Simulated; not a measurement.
# F22Hf4V2Na2, r2SCAN: a self-consistent calculation at fixed positions

Program: an electronic-structure code (development build), plane waves with its own PAW datasets. The cell is disordered. It was generated, and needn't be a real material.

## Input

Lengths are in Å, energies in eV and positions fractional. Keys for the starting density, mixing and convergence are left out.

```yaml
crystal:
  lattice:
    - [7.326313, 1.74372, 0.873415]
    - [-1.529163, 7.144436, 0.011433]
    - [0.200513, 0.199442, 7.967773]
  atoms:
    - { symbol: F, position: [0.413944, 0.746183, 0.91889] }
    - { symbol: F, position: [0.491305, 0.222182, 0.436726] }
    - { symbol: F, position: [0.059415, 0.053269, 0.276582] }
    - { symbol: F, position: [0.687512, 0.519649, 0.083448] }
    - { symbol: Hf, position: [0.724816, 0.15908, 0.099286] }
    - { symbol: Hf, position: [0.24307, 0.453157, 0.641833] }
    - { symbol: Hf, position: [0.884262, 0.726316, 0.853617] }
    - { symbol: Hf, position: [0.984185, 0.109437, 0.605958] }
    - { symbol: V, position: [0.712095, 0.75907, 0.298004], spin: 2.0 }
    - { symbol: V, position: [0.640948, 0.391308, 0.75546], spin: -2.0 }
    - { symbol: F, position: [0.266556, 0.19096, 0.384635] }
    - { symbol: F, position: [0.152332, 0.19886, 0.899129] }
    - { symbol: F, position: [0.447794, 0.395398, 0.130648] }
    - { symbol: F, position: [0.846988, 0.581289, 0.55318] }
    - { symbol: F, position: [0.152937, 0.945795, 0.893848] }
    - { symbol: F, position: [0.798483, 0.35105, 0.442944] }
    - { symbol: F, position: [0.285125, 0.101158, 0.717466] }
    - { symbol: F, position: [0.967171, 0.413393, 0.006406] }
    - { symbol: F, position: [0.406569, 0.766504, 0.468105] }
    - { symbol: F, position: [0.475334, 0.642716, 0.143565] }
    - { symbol: F, position: [0.409019, 0.715543, 0.699224] }
    - { symbol: F, position: [0.579345, 0.845151, 0.031408] }
    - { symbol: F, position: [0.045155, 0.846763, 0.105299] }
    - { symbol: F, position: [0.411351, 0.18355, 0.918667] }
    - { symbol: Na, position: [0.588027, 0.975594, 0.646431] }
    - { symbol: Na, position: [0.075379, 0.521824, 0.281063] }
    - { symbol: F, position: [0.35639, 0.472575, 0.941586] }
    - { symbol: F, position: [0.245146, 0.289936, 0.077374] }
    - { symbol: F, position: [0.175993, 0.636196, 0.975134] }
    - { symbol: F, position: [0.274833, 0.777616, 0.123147] }
kpoints:
  mp_grid: { grid: [3, 3, 3], shift: [0.0, 0.5, 0.0] }
magnetization:
  spin_polarized: true
scf:
  occupations: { method: fermi_dirac, width: 0.0401 }
hamiltonian:
  pseudopotentials: { kind: paw }
  xc: r2scan
basis:
  ecutwfc: 500
```

## Result

- Free energy: -89508.5517 eV per cell, -2983.6184 eV per atom (its zero depends on the PAW datasets)
- Energy extrapolated to zero smearing: -89508.5334 eV per cell
- Valence electrons: 302
- k-points at the start of the run: 14
- Spin: collinear

Electrons near each atom are the smooth valence density's integral over a sphere (radii in Å: F 0.96, Hf 1.40, V 1.40, Na 1.40). The spheres may overlap, only waves up to 11 Å⁻¹ are summed, and the values aren't ionic charges. The spin moments are the program's own, from other spheres that don't overlap.

| Atom | Electrons | Spin moment, μB |
|---|---|---|
| F 1 | 6.55 | -0.17 |
| F 2 | 6.58 | 0.32 |
| F 3 | 6.57 | 0.22 |
| F 4 | 6.67 | 0.13 |
| Hf 5 | 23.19 | 0.29 |
| Hf 6 | 23.31 | -0.06 |
| Hf 7 | 23.31 | -0.08 |
| Hf 8 | 23.38 | -0.17 |
| V 9 | 11.38 | 2.68 |
| V 10 | 11.51 | -2.75 |
| F 11 | 6.54 | 0.36 |
| F 12 | 6.56 | 0.58 |
| F 13 | 6.59 | 0.53 |
| F 14 | 6.65 | 0.01 |
| F 15 | 6.56 | 0.41 |
| F 16 | 6.65 | -0.01 |
| F 17 | 6.65 | 0.22 |
| F 18 | 6.64 | 0.04 |
| F 19 | 6.62 | -0.09 |
| F 20 | 6.59 | 0.71 |
| F 21 | 6.61 | -0.22 |
| F 22 | 6.63 | 0.08 |
| F 23 | 6.59 | 0.28 |
| F 24 | 6.61 | 0.27 |
| Na 25 | 8.24 | 0.00 |
| Na 26 | 8.15 | 0.00 |
| F 27 | 6.61 | 0.50 |
| F 28 | 6.50 | 0.84 |
| F 29 | 6.60 | 0.46 |
| F 30 | 6.52 | 0.68 |

Long-wave Fourier components of the smooth valence density, as its integral over the cell times exp(-iG·r), in electrons:

| h k l | d, Å | Re | Im |
|---|---|---|---|
| 0 0 1 | 7.887 | 34.8 | 26.2 |
| 1 0 0 | 7.500 | 6.58 | -9.71 |
| 0 1 0 | 7.303 | -13.3 | -9.81 |
| 1 0 1 | 5.876 | 9.71 | 17.9 |
| 0 1 1 | 5.406 | -5.97 | 16.4 |
| 0 1 -1 | 5.312 | -4.32 | 26.2 |
| 1 1 0 | 5.285 | 4.19 | 9.71 |
| 1 -1 0 | 5.181 | 22.1 | 16.6 |
| 1 0 -1 | 5.080 | -28.3 | -5.95 |
| 1 1 1 | 4.644 | 6.06 | 10.3 |
| 1 -1 1 | 4.515 | -5.72 | -2.43 |
| 1 1 -1 | 4.175 | 13.0 | 28.0 |
| 1 -1 -1 | 4.166 | -11.1 | -33.9 |
| 0 0 2 | 3.943 | 16.4 | -36.4 |

This state isn't known to be the ground state.
